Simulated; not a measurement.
# Pt2Si2Tm, PBE +U: a self-consistent calculation at fixed positions

Program: an electronic-structure code (development build), plane waves with its own PAW datasets. The cell is a slab in vacuum. It was generated, and needn't be a real material.

## Input

Lengths are in Å, energies in eV and positions fractional. Keys for the starting density, mixing and convergence are left out.

```yaml
crystal:
  lattice:
    - [5.600409, 0.0, 0.0]
    - [1.440574, -3.743018, 0.0]
    - [0.0, 0.0, 19.75567561]
  atoms:
    - { symbol: Pt, position: [0.566565, 0.17504, 0.45782267] }
    - { symbol: Pt, position: [0.696339, 0.641202, 0.54623373] }
    - { symbol: Si, position: [0.538922, 0.174787, 0.5697439] }
    - { symbol: Si, position: [0.804367, 0.579348, 0.4302561] }
    - { symbol: Tm, position: [0.152519, 0.863644, 0.49728825] }
  symmetry: { detect: false, time_reversal: true }
kpoints:
  mp_grid: { grid: [4, 5, 1], shift: [0.0, 0.0, 0.0] }
magnetization:
  spin_polarized: true
scf:
  occupations: { method: fermi_dirac }
  lower_state_search: "off"
hamiltonian:
  pseudopotentials: { kind: paw }
  xc: pbe
  hubbard: { projectors: atomic, sites: [{ species: Tm, l: f, u_eff: 2.78 }] }
efield:
  axis: 3
  dipole_correction: true
basis:
  ecutwfc: 420
```

## Result

- Free energy: -39228.8034 eV per cell, -7845.7607 eV per atom (its zero depends on the PAW datasets)
- Energy extrapolated to zero smearing: -39228.7186 eV per cell
- Valence electrons: 67
- k-points at the start of the run: 11
- Spin: collinear
- Total spin moment of the cell: about 1.3 μB

Electrons near each atom are the smooth valence density's integral over a sphere (radii in Å: Pt 1.40, Si 1.40, Tm 1.40). The spheres may overlap, only waves up to 11 Å⁻¹ are summed, and the values aren't ionic charges. The spin moments are the program's own, from other spheres that don't overlap.

| Atom | Electrons | Spin moment, μB |
|---|---|---|
| Pt 1 | 17.31 | 0.00 |
| Pt 2 | 17.47 | 0.00 |
| Si 3 | 4.35 | 0.00 |
| Si 4 | 3.54 | 0.00 |
| Tm 5 | 20.82 | 1.29 |

Eigenvalues of the Hubbard occupation matrices (spin up; spin down):

- Tm 5 4f: 0.99 1.00 1.00 1.00 1.00 1.00 1.00; 0.00 0.74 0.99 0.99 0.99 1.00 1.00

Long-wave Fourier components of the smooth valence density, as its integral over the cell times exp(-iG·r), in electrons:

| h k l | d, Å | Re | Im |
|---|---|---|---|
| 0 0 1 | 19.756 | -63.9 | 0.05 |
| 0 0 2 | 9.878 | 55.5 | 0.01 |
| 0 0 3 | 6.585 | -43.9 | -0.24 |
| 1 0 0 | 5.227 | -9.12 | 7.36 |
| 1 0 1 | 5.053 | 6.14 | -5.52 |
| 1 0 -1 | 5.053 | 10.1 | -6.65 |
| 0 0 4 | 4.939 | 31.6 | 0.67 |
| 1 0 2 | 4.620 | -1.56 | 1.29 |
| 1 0 -2 | 4.620 | -9.16 | 3.94 |
| 1 0 3 | 4.094 | -3.83 | 4.49 |
| 1 0 -3 | 4.094 | 6.75 | -0.14 |
| 0 0 5 | 3.951 | -20.7 | -1.24 |
| 1 1 0 | 3.746 | 8.26 | 0.67 |
| 0 1 0 | 3.743 | 8.46 | 11.1 |

A later search on this cell and these settings reached a state 1.3 meV per atom lower, so the state above isn't the ground state. An open f shell has many self-consistent states, and a run often ends in a higher one.
